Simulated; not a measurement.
# Th2O2S2, a composed functional: a self-consistent calculation at fixed positions

Program: an electronic-structure code (development build), plane waves with its own PAW datasets. The cell is a known structure type with other elements put in, then strained and with its atoms displaced. It was generated, and needn't be a real material.

## Input

Lengths are in Å, energies in eV and positions fractional. Keys for the starting density, mixing and convergence are left out.

```yaml
crystal:
  lattice:
    - [3.853686, -0.036489, -0.023375]
    - [-0.036489, 3.886357, 0.007195]
    - [-0.040695, 0.012526, 6.779943]
  atoms:
    - { symbol: Th, position: [0.959426, 0.502014, 0.183061] }
    - { symbol: Th, position: [0.521116, 0.993059, 0.800461] }
    - { symbol: O, position: [0.994321, 0.007966, 0.013515] }
    - { symbol: O, position: [0.515102, 0.510869, 0.009737] }
    - { symbol: S, position: [0.990752, 0.527979, 0.630244] }
    - { symbol: S, position: [0.479955, 0.026068, 0.376001] }
kpoints:
  mp_grid: { grid: [5, 5, 3], shift: [0.0, 0.5, 0.5] }
magnetization:
  spin_polarized: false
scf:
  occupations: { method: fermi_dirac }
  lower_state_search: "off"
hamiltonian:
  pseudopotentials: { kind: paw }
  xc: { exchange: { slater: 0.16, b88: 0.84 }, correlation: lyp }
basis:
  ecutwfc: 420
```

## Result

- Free energy: -29305.7931 eV per cell, -4884.2989 eV per atom (its zero depends on the PAW datasets)
- Energy extrapolated to zero smearing: -29305.7930 eV per cell
- Valence electrons: 48
- k-points at the start of the run: 38
- Spin: not polarised

Electrons near each atom are the smooth valence density's integral over a sphere (radii in Å: Th 1.40, O 0.95, S 1.32). The spheres may overlap, only waves up to 11 Å⁻¹ are summed, and the values aren't ionic charges.

| Atom | Electrons |
|---|---|
| Th 1 | 8.83 |
| Th 2 | 8.62 |
| O 3 | 5.84 |
| O 4 | 5.88 |
| S 5 | 5.47 |
| S 6 | 5.47 |

Long-wave Fourier components of the smooth valence density, as its integral over the cell times exp(-iG·r), in electrons:

| h k l | d, Å | Re | Im |
|---|---|---|---|
| 0 0 1 | 6.779 | 10.8 | -0.40 |
| 0 1 0 | 3.886 | 0.00 | 0.47 |
| 1 0 0 | 3.853 | -0.07 | 2.68 |
| 0 0 2 | 3.390 | 2.22 | -2.14 |
| 0 1 1 | 3.376 | -1.56 | 4.37 |
| 1 0 -1 | 3.367 | 0.44 | 5.68 |
| 0 1 -1 | 3.366 | 0.35 | -4.00 |
| 1 0 1 | 3.333 | 0.66 | -2.62 |
| 1 -1 0 | 2.762 | -2.28 | -1.27 |
| 1 1 0 | 2.711 | -2.18 | -0.87 |
| 1 -1 -1 | 2.568 | 9.95 | 1.61 |
| 1 0 -2 | 2.560 | -0.53 | 7.42 |
| 0 1 2 | 2.559 | 0.43 | 7.20 |
| 0 1 -2 | 2.550 | -0.82 | -7.29 |

This state isn't known to be the ground state.
